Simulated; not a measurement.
# Au4Nb4Sr4, a composed functional: a self-consistent calculation at fixed positions

Program: an electronic-structure code (development build), plane waves with its own PAW datasets. The cell is a known structure type with other elements put in, at an estimated volume. It was generated, and needn't be a real material.

## Input

Lengths are in Å, energies in eV and positions fractional. Keys for the starting density, mixing and convergence are left out.

```yaml
crystal:
  lattice:
    - [2.273952, 3.938598, 0.0]
    - [-2.273952, 3.938598, 0.0]
    - [0.0, 0.0, 16.168327]
  atoms:
    - { symbol: Au, position: [0.3333, 0.3334, 0.14441] }
    - { symbol: Au, position: [0.6666, 0.6667, 0.64441] }
    - { symbol: Au, position: [0.3333, 0.3334, 0.35559] }
    - { symbol: Au, position: [0.6667, 0.6667, 0.85559] }
    - { symbol: Nb, position: [0.0, 0.0, 0.0] }
    - { symbol: Nb, position: [0.0, 0.0, 0.5] }
    - { symbol: Sr, position: [0.3333, 0.3334, 0.6107] }
    - { symbol: Sr, position: [0.6666, 0.6667, 0.1107] }
    - { symbol: Sr, position: [0.3333, 0.3334, 0.8893] }
    - { symbol: Sr, position: [0.6667, 0.6667, 0.3893] }
    - { symbol: Nb, position: [0.0, 0.0, 0.25] }
    - { symbol: Nb, position: [0.0, 0.0, 0.75] }
kpoints:
  mp_grid: { grid: [5, 5, 2], shift: [0.0, 0.0, 0.0] }
magnetization:
  spin_polarized: false
scf:
  occupations: { method: fermi_dirac, width: 0.0357 }
  lower_state_search: "off"
hamiltonian:
  pseudopotentials: { kind: paw }
  xc: { exchange: rpw86, correlation: vwn5 }
basis:
  ecutwfc: 420
```

## Result

- Free energy: -86333.3699 eV per cell, -7194.4475 eV per atom (its zero depends on the PAW datasets)
- Energy extrapolated to zero smearing: -86333.3311 eV per cell
- Valence electrons: 168
- k-points at the start of the run: 18
- Spin: not polarised

Electrons near each atom are the smooth valence density's integral over a sphere (radii in Å: Au 1.40, Nb 1.40, Sr 1.40). The spheres may overlap, only waves up to 11 Å⁻¹ are summed, and the values aren't ionic charges.

| Atom | Electrons |
|---|---|
| Au 1 | 18.01 |
| Au 2 | 18.01 |
| Au 3 | 18.01 |
| Au 4 | 18.01 |
| Nb 5 | 11.18 |
| Nb 6 | 11.18 |
| Sr 7 | 8.43 |
| Sr 8 | 8.43 |
| Sr 9 | 8.43 |
| Sr 10 | 8.43 |
| Nb 11 | 11.07 |
| Nb 12 | 11.07 |

Long-wave Fourier components of the smooth valence density, as its integral over the cell times exp(-iG·r), in electrons:

| h k l | d, Å | Re | Im |
|---|---|---|---|
| 0 0 2 | 8.084 | -10.7 | 0.00 |
| 0 0 4 | 4.042 | -39.4 | 0.00 |
| 0 1 0 | 3.939 | -5.99 | 0.01 |
| 1 0 0 | 3.939 | -5.98 | -0.01 |
| 1 1 0 | 3.939 | -5.98 | 0.01 |
| 0 1 1 | 3.827 | -25.0 | 0.01 |
| 0 1 -1 | 3.827 | 25.0 | -0.01 |
| 1 0 1 | 3.827 | -25.0 | 0.00 |
| 1 0 -1 | 3.827 | 25.0 | 0.01 |
| 1 1 1 | 3.827 | 25.0 | 0.00 |
| 1 1 -1 | 3.827 | -25.0 | 0.01 |
| 0 1 2 | 3.541 | 4.47 | 0.00 |
| 0 1 -2 | 3.541 | 4.47 | 0.00 |
| 1 0 2 | 3.541 | 4.46 | 0.01 |

This state isn't known to be the ground state.
